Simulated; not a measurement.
# K2P2Mn2, a composed functional: a self-consistent calculation at fixed positions

Program: an electronic-structure code (development build), plane waves with its own PAW datasets. The cell is a known structure type with other elements put in, then strained and with its atoms displaced. It was generated, and needn't be a real material.

## Input

Lengths are in Å, energies in eV and positions fractional. Keys for the starting density, mixing and convergence are left out.

```yaml
crystal:
  lattice:
    - [4.396896, 0.016833, 0.032041]
    - [0.016833, 4.347529, -0.170089]
    - [0.056213, -0.2984, 7.443079]
  atoms:
    - { symbol: K, position: [0.987543, 0.476985, 0.654884] }
    - { symbol: K, position: [0.484633, 0.98847, 0.33441] }
    - { symbol: P, position: [0.015943, 0.51405, 0.186917] }
    - { symbol: P, position: [0.537152, 0.011158, 0.828539] }
    - { symbol: Mn, position: [0.984645, 0.00043, 0.00925], spin: 4.5 }
    - { symbol: Mn, position: [0.515108, 0.501106, 0.996875], spin: -4.5 }
kpoints:
  mp_grid: { grid: [3, 3, 1], shift: [0, 0, 0] }
magnetization:
  spin_polarized: true
scf:
  occupations: { method: gaussian, width: 0.09 }
hamiltonian:
  pseudopotentials: { kind: paw }
  xc:
    exchange: hjs_pbesol
    correlation: pbesol
    exx: { coeff: 0.158, omega: 0.177 }
basis:
  ecutwfc: 420
```

## Result

The hybrid ran on the mesh above. Its free energy and density were then corrected to a 4×4×3 mesh, by adding the change that a PBEsol run showed between the two meshes.

- Free energy: -12277.7987 eV per cell, -2046.2998 eV per atom (its zero depends on the PAW datasets)
- Valence electrons: 58
- k-points at the start of the run: 5
- Spin: collinear
- Total spin moment of the cell: about 0.0 μB

Electrons near each atom are the smooth valence density's integral over a sphere (radii in Å: K 1.40, P 1.39, Mn 1.40). The spheres may overlap, only waves up to 11 Å⁻¹ are summed, and the values aren't ionic charges. The spin moments are the program's own, from other spheres that don't overlap.

| Atom | Electrons | Spin moment, μB |
|---|---|---|
| K 1 | 7.87 | 0.00 |
| K 2 | 7.89 | 0.00 |
| P 3 | 4.54 | 0.00 |
| P 4 | 4.60 | 0.00 |
| Mn 5 | 14.14 | 3.96 |
| Mn 6 | 14.14 | -3.96 |

Long-wave Fourier components of the smooth valence density, as its integral over the cell times exp(-iG·r), in electrons:

| h k l | d, Å | Re | Im |
|---|---|---|---|
| 0 0 1 | 7.425 | 23.2 | -1.01 |
| 1 0 0 | 4.396 | 0.08 | 2.70 |
| 0 1 0 | 4.337 | 0.06 | -0.33 |
| 0 1 -1 | 3.881 | -0.97 | 6.29 |
| 1 0 1 | 3.809 | -2.29 | 6.75 |
| 1 0 -1 | 3.758 | 1.10 | -1.84 |
| 0 0 2 | 3.712 | 14.4 | -0.89 |
| 0 1 1 | 3.622 | 1.96 | -5.73 |
| 1 1 0 | 3.101 | 6.89 | -1.09 |
| 1 -1 0 | 3.074 | 6.66 | 0.69 |
| 0 1 -2 | 2.938 | 0.34 | -9.80 |
| 1 -1 1 | 2.910 | 23.5 | 0.01 |
| 1 1 -1 | 2.909 | 23.8 | 1.39 |
| 1 0 2 | 2.858 | 0.64 | -10.7 |

This state isn't known to be the ground state.
